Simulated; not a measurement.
# Fe, PBE: a self-consistent calculation at fixed positions

Program: an electronic-structure code (development build), plane waves with its own PAW datasets. The system is an isolated atom, molecule or cluster in a periodic box.

## Input

Lengths are in Å, energies in eV and positions fractional. Keys for the starting density, mixing and convergence are left out.

```yaml
crystal:
  lattice:
    - [8.637035, 0.0, 0.0]
    - [0.0, 8.149882, 0.0]
    - [0.0, 0.0, 8.628968]
  atoms:
    - { symbol: Fe, position: [0.5, 0.5, 0.5], spin: 4.0 }
kpoints:
  mp_grid: { grid: [1, 1, 1], shift: [0.0, 0.0, 0.0] }
magnetization:
  spin_polarized: true
scf:
  occupations: { method: gaussian, width: 0.1904 }
hamiltonian:
  pseudopotentials: { kind: paw }
  xc: pbe
basis:
  ecutwfc: 420
```

## Result

- Free energy: -4475.6520 eV per cell, -4475.6520 eV per atom (its zero depends on the PAW datasets)
- Energy extrapolated to zero smearing: -4475.5801 eV per cell
- Valence electrons: 16
- k-points at the start of the run: 1
- Spin: collinear
- Total spin moment of the cell: about 4.0 μB

Electrons near each atom are the smooth valence density's integral over a sphere (radii in Å: Fe 1.40). The spheres may overlap, only waves up to 11 Å⁻¹ are summed, and the values aren't ionic charges. The spin moments are the program's own, from other spheres that don't overlap.

| Atom | Electrons | Spin moment, μB |
|---|---|---|
| Fe 1 | 14.71 | 4.00 |

Long-wave Fourier components of the smooth valence density, as its integral over the cell times exp(-iG·r), in electrons:

| h k l | d, Å | Re | Im |
|---|---|---|---|
| 1 0 0 | 8.637 | -15.1 | 0.00 |
| 0 0 1 | 8.629 | -15.1 | 0.00 |
| 0 1 0 | 8.150 | -15.0 | 0.00 |
| 1 0 1 | 6.104 | 14.4 | 0.00 |
| 1 0 -1 | 6.104 | 14.4 | 0.00 |
| 1 1 0 | 5.928 | 14.3 | 0.00 |
| 1 -1 0 | 5.928 | 14.3 | 0.00 |
| 0 1 1 | 5.925 | 14.3 | 0.00 |
| 0 1 -1 | 5.925 | 14.3 | 0.00 |
| 1 1 1 | 4.886 | -13.7 | 0.00 |
| 1 1 -1 | 4.886 | -13.7 | 0.00 |
| 1 -1 1 | 4.886 | -13.7 | 0.00 |
| 1 -1 -1 | 4.886 | -13.7 | 0.00 |
| 2 0 0 | 4.319 | 13.3 | 0.00 |

This state isn't known to be the ground state.
